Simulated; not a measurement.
# C2H6, r2SCAN: a self-consistent calculation at fixed positions

Program: an electronic-structure code (development build), plane waves with its own PAW datasets. The system is an isolated atom, molecule or cluster in a periodic box.

## Input

Lengths are in Å, energies in eV and positions fractional. Keys for the starting density, mixing and convergence are left out.

```yaml
crystal:
  lattice:
    - [13.784599, 0.0, 0.0]
    - [0.0, 13.686259, 0.0]
    - [0.0, 0.0, 14.259199]
  atoms:
    - { symbol: C, position: [0.477743587, 0.534159813, 0.442931662] }
    - { symbol: C, position: [0.524975406, 0.499337279, 0.540831208] }
    - { symbol: H, position: [0.452779128, 0.472098826, 0.40887484] }
    - { symbol: H, position: [0.530291975, 0.572136003, 0.404802671] }
    - { symbol: H, position: [0.418739912, 0.578251322, 0.464095689] }
    - { symbol: H, position: [0.545432609, 0.421748678, 0.530575647] }
    - { symbol: H, position: [0.581260088, 0.538573019, 0.557919181] }
    - { symbol: H, position: [0.474211942, 0.493500256, 0.595197329] }
kpoints:
  mp_grid: { grid: [1, 1, 1], shift: [0.0, 0.0, 0.0] }
magnetization:
  spin_polarized: false
scf:
  occupations: { method: cold, width: 0.0175 }
  lower_state_search: "off"
hamiltonian:
  pseudopotentials: { kind: paw }
  xc: r2scan
basis:
  ecutwfc: 500
```

## Result

- Free energy: -600.0140 eV per cell, -75.0017 eV per atom (its zero depends on the PAW datasets)
- Energy extrapolated to zero smearing: -600.0140 eV per cell
- Valence electrons: 14
- k-points at the start of the run: 1
- Spin: not polarised

Electrons near each atom are the smooth valence density's integral over a sphere (radii in Å: C 1.06, H 0.66). The spheres may overlap, only waves up to 11 Å⁻¹ are summed, and the values aren't ionic charges.

| Atom | Electrons |
|---|---|
| C 1 | 4.68 |
| C 2 | 4.70 |
| H 3 | 0.95 |
| H 4 | 0.94 |
| H 5 | 0.93 |
| H 6 | 0.87 |
| H 7 | 1.04 |
| H 8 | 0.94 |

Long-wave Fourier components of the smooth valence density, as its integral over the cell times exp(-iG·r), in electrons:

| h k l | d, Å | Re | Im |
|---|---|---|---|
| 0 0 1 | 14.259 | -12.7 | -0.60 |
| 1 0 0 | 13.785 | -13.2 | 0.08 |
| 0 1 0 | 13.686 | -13.2 | 1.27 |
| 1 0 1 | 9.911 | 11.4 | 0.46 |
| 1 0 -1 | 9.911 | 12.7 | -0.69 |
| 0 1 1 | 9.874 | 12.6 | -0.63 |
| 0 1 -1 | 9.874 | 11.4 | -1.63 |
| 1 1 0 | 9.712 | 12.7 | -1.26 |
| 1 -1 0 | 9.712 | 12.3 | 1.08 |
| 1 1 1 | 8.027 | -11.5 | 0.64 |
| 1 1 -1 | 8.027 | -11.7 | 1.69 |
| 1 -1 1 | 8.027 | -9.97 | -1.36 |
| 1 -1 -1 | 8.027 | -12.3 | -0.47 |
| 0 0 2 | 7.130 | 9.37 | 0.89 |

This state isn't known to be the ground state.
